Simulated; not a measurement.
# GdP, r2SCAN: a self-consistent calculation at fixed positions

Program: an electronic-structure code (development build), plane waves with its own PAW datasets. The cell is a known structure type with other elements put in, then strained and with its atoms displaced. It was generated, and needn't be a real material.

## Input

Lengths are in Å, energies in eV and positions fractional. Keys for the starting density, mixing and convergence are left out.

```yaml
crystal:
  lattice:
    - [0.014098, 2.754141, 2.721653]
    - [2.825348, -0.019784, 2.755534]
    - [2.799707, 2.762382, 0.005858]
  atoms:
    - { symbol: Gd, position: [0.040987, 0.018502, 0.959188] }
    - { symbol: P, position: [0.484649, 0.493101, 0.51556] }
kpoints:
  mp_grid: { grid: [6, 6, 6], shift: [0.0, 0.0, 0.5] }
magnetization:
  spin_polarized: false
scf:
  occupations: { method: fermi_dirac }
  lower_state_search: standard
hamiltonian:
  pseudopotentials: { kind: paw }
  xc: r2scan
basis:
  ecutwfc: 500
```

## Result

- Free energy: -10100.2011 eV per cell, -5050.1006 eV per atom (its zero depends on the PAW datasets)
- Energy extrapolated to zero smearing: -10100.1276 eV per cell
- Valence electrons: 23
- k-points at the start of the run: 108
- Spin: not polarised

Electrons near each atom are the smooth valence density's integral over a sphere (radii in Å: Gd 1.40, P 1.39). The spheres may overlap, only waves up to 11 Å⁻¹ are summed, and the values aren't ionic charges.

| Atom | Electrons |
|---|---|
| Gd 1 | 15.96 |
| P 2 | 4.77 |

Long-wave Fourier components of the smooth valence density, as its integral over the cell times exp(-iG·r), in electrons:

| h k l | d, Å | Re | Im |
|---|---|---|---|
| 0 1 0 | 3.228 | 8.90 | -1.41 |
| 1 1 1 | 3.197 | 8.86 | -1.39 |
| 0 0 1 | 3.189 | 8.59 | 3.03 |
| 1 0 0 | 3.176 | 8.54 | -3.04 |
| 0 1 1 | 2.805 | 11.4 | 1.28 |
| 1 0 1 | 2.768 | 11.3 | -0.02 |
| 1 1 0 | 2.735 | 10.4 | -3.25 |
| 1 -1 0 | 1.974 | 6.62 | -0.89 |
| 1 2 1 | 1.973 | 6.48 | -1.45 |
| 1 1 2 | 1.966 | 6.56 | 0.88 |
| 0 1 -1 | 1.956 | 6.09 | -2.27 |
| 1 0 -1 | 1.945 | 5.66 | -3.04 |
| 2 1 1 | 1.936 | 5.98 | -2.24 |
| 0 2 1 | 1.696 | 4.99 | 0.11 |

This state isn't known to be the ground state.
